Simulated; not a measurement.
# AsLiS4Zn, a composed functional: a self-consistent calculation at fixed positions

Program: an electronic-structure code (development build), plane waves with its own PAW datasets. The cell is a known structure type with other elements put in, then strained and with its atoms displaced. It was generated, and needn't be a real material.

## Input

Lengths are in Å, energies in eV and positions fractional. Keys for the starting density, mixing and convergence are left out.

```yaml
crystal:
  lattice:
    - [0.000295, 5.860669, 0.004202]
    - [5.871527, 0.000295, 0.005408]
    - [2.93171, 2.927218, -4.554908]
  atoms:
    - { symbol: As, position: [0.744564, 0.257482, 0.486229] }
    - { symbol: Li, position: [0.517961, 0.488283, 0.001657] }
    - { symbol: S, position: [0.40819, 0.928283, 0.735583] }
    - { symbol: S, position: [0.086103, 0.139939, 0.257287] }
    - { symbol: S, position: [0.855119, 0.344502, 0.73309] }
    - { symbol: S, position: [0.668695, 0.568445, 0.269234] }
    - { symbol: Zn, position: [0.981466, 0.000369, 0.002378] }
kpoints:
  mp_grid: { grid: [2, 2, 3], shift: [0, 0, 0] }
magnetization:
  spin_polarized: false
scf:
  occupations: { method: gaussian, width: 0.2055 }
hamiltonian:
  pseudopotentials: { kind: paw }
  xc:
    exchange: pbe
    correlation: pbe
    exx: [{ coeff: 0.179, omega: 0.458 }, { coeff: 0.133 }]
basis:
  ecutwfc: 420
```

## Result

The hybrid ran on the mesh above. Its free energy and density were then corrected to a 4×4×4 mesh, by adding the change that a PBE run showed between the two meshes.

- Free energy: -11993.5552 eV per cell, -1713.3650 eV per atom (its zero depends on the PAW datasets)
- Valence electrons: 54
- k-points at the start of the run: 8
- Spin: not polarised

Electrons near each atom are the smooth valence density's integral over a sphere (radii in Å: As 1.40, Li 1.40, S 1.32, Zn 1.40). The spheres may overlap, only waves up to 11 Å⁻¹ are summed, and the values aren't ionic charges.

| Atom | Electrons |
|---|---|
| As 1 | 15.21 |
| Li 2 | 2.79 |
| S 3 | 5.51 |
| S 4 | 5.42 |
| S 5 | 5.47 |
| S 6 | 5.83 |
| Zn 7 | 11.30 |

Long-wave Fourier components of the smooth valence density, as its integral over the cell times exp(-iG·r), in electrons:

| h k l | d, Å | Re | Im |
|---|---|---|---|
| 0 1 0 | 4.941 | 7.62 | -16.0 |
| 1 0 0 | 4.934 | 8.04 | 16.5 |
| 0 1 1 | 4.933 | 7.78 | 14.9 |
| 1 0 1 | 4.927 | 9.92 | -14.2 |
| 0 0 1 | 4.560 | -1.51 | -1.19 |
| 1 1 1 | 4.148 | -0.61 | -0.40 |
| 1 -1 0 | 4.148 | -0.91 | -1.45 |
| 1 1 0 | 3.072 | 20.4 | -9.65 |
| 1 -1 1 | 3.069 | 19.7 | -7.81 |
| 1 -1 -1 | 3.068 | 21.0 | 11.2 |
| 1 1 2 | 3.065 | 20.1 | 12.6 |
| 0 2 1 | 2.936 | 11.0 | -0.65 |
| 2 0 1 | 2.930 | 10.5 | 3.30 |
| 0 1 -1 | 2.701 | 7.42 | 7.61 |

This state isn't known to be the ground state.
